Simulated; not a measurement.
# CoO3Ba, PBEsol +U: a self-consistent calculation at fixed positions

Program: an electronic-structure code (development build), plane waves with its own PAW datasets. The cell is a known structure type with other elements put in, at an estimated volume. It was generated, and needn't be a real material.

## Input

Lengths are in Å, energies in eV and positions fractional. Keys for the starting density, mixing and convergence are left out.

```yaml
crystal:
  lattice:
    - [3.9160702, 0.0, 0.0]
    - [0.0, 3.9160702, 0.0]
    - [0.0, 0.0, 3.9160702]
  atoms:
    - { symbol: Co, position: [0.0, 0.0, 0.0], spin: 2.4 }
    - { symbol: O, position: [0.5, 0.0, 0.0] }
    - { symbol: O, position: [0.0, 0.5, 0.0] }
    - { symbol: O, position: [0.0, 0.0, 0.5] }
    - { symbol: Ba, position: [0.5, 0.5, 0.5] }
kpoints:
  mp_grid: { grid: [5, 5, 5], shift: [0.0, 0.0, 0.0] }
magnetization:
  spin_polarized: true
scf:
  occupations: { method: gaussian, width: 0.0143 }
hamiltonian:
  pseudopotentials: { kind: paw }
  xc: pbesol
  hubbard:
    projectors: all-electron-ortho-atomic
    sites: [{ species: Co, l: d, u_eff: 2.36 }]
basis:
  ecutwfc: 420
```

## Result

- Free energy: -12637.3045 eV per cell, -2527.4609 eV per atom (its zero depends on the PAW datasets)
- Valence electrons: 45
- Spin: collinear
- Total spin moment of the cell: about 3.4 μB

Electrons near each atom are the smooth valence density's integral over a sphere (radii in Å: Co 1.39, O 0.95, Ba 1.40). The spheres may overlap, only waves up to 11 Å⁻¹ are summed, and the values aren't ionic charges. The spin moments are the program's own, from other spheres that don't overlap.

| Atom | Electrons | Spin moment, μB |
|---|---|---|
| Co 1 | 17.29 | 2.38 |
| O 2 | 5.60 | 0.25 |
| O 3 | 5.60 | 0.25 |
| O 4 | 5.60 | 0.27 |
| Ba 5 | 7.45 | 0.03 |

Eigenvalues of the Hubbard occupation matrices (spin up; spin down):

- Co 1 3d: 0.87 0.88 1.00 1.00 1.00; 0.32 0.33 0.55 0.55 0.64

Long-wave Fourier components of the smooth valence density, as the integral over the cell of the density times exp(-iG·r), in electrons:

| h k l | d, Å | Re | Im |
|---|---|---|---|
| 0 0 1 | 3.916 | 13.7 | 0.00 |
| 0 1 0 | 3.916 | 13.7 | 0.00 |
| 1 0 0 | 3.916 | 13.7 | 0.00 |
| 0 1 1 | 2.769 | 10.5 | 0.00 |
| 0 1 -1 | 2.769 | 10.5 | 0.00 |
| 1 0 1 | 2.769 | 10.5 | 0.00 |
| 1 0 -1 | 2.769 | 10.5 | 0.00 |
| 1 1 0 | 2.769 | 10.5 | 0.00 |
| 1 -1 0 | 2.769 | 10.5 | 0.00 |
| 1 1 1 | 2.261 | -1.69 | 0.00 |
| 1 1 -1 | 2.261 | -1.69 | 0.00 |
| 1 -1 1 | 2.261 | -1.69 | 0.00 |
| 1 -1 -1 | 2.261 | -1.69 | 0.00 |
| 0 0 2 | 1.958 | 18.8 | 0.00 |

This state isn't known to be the ground state.
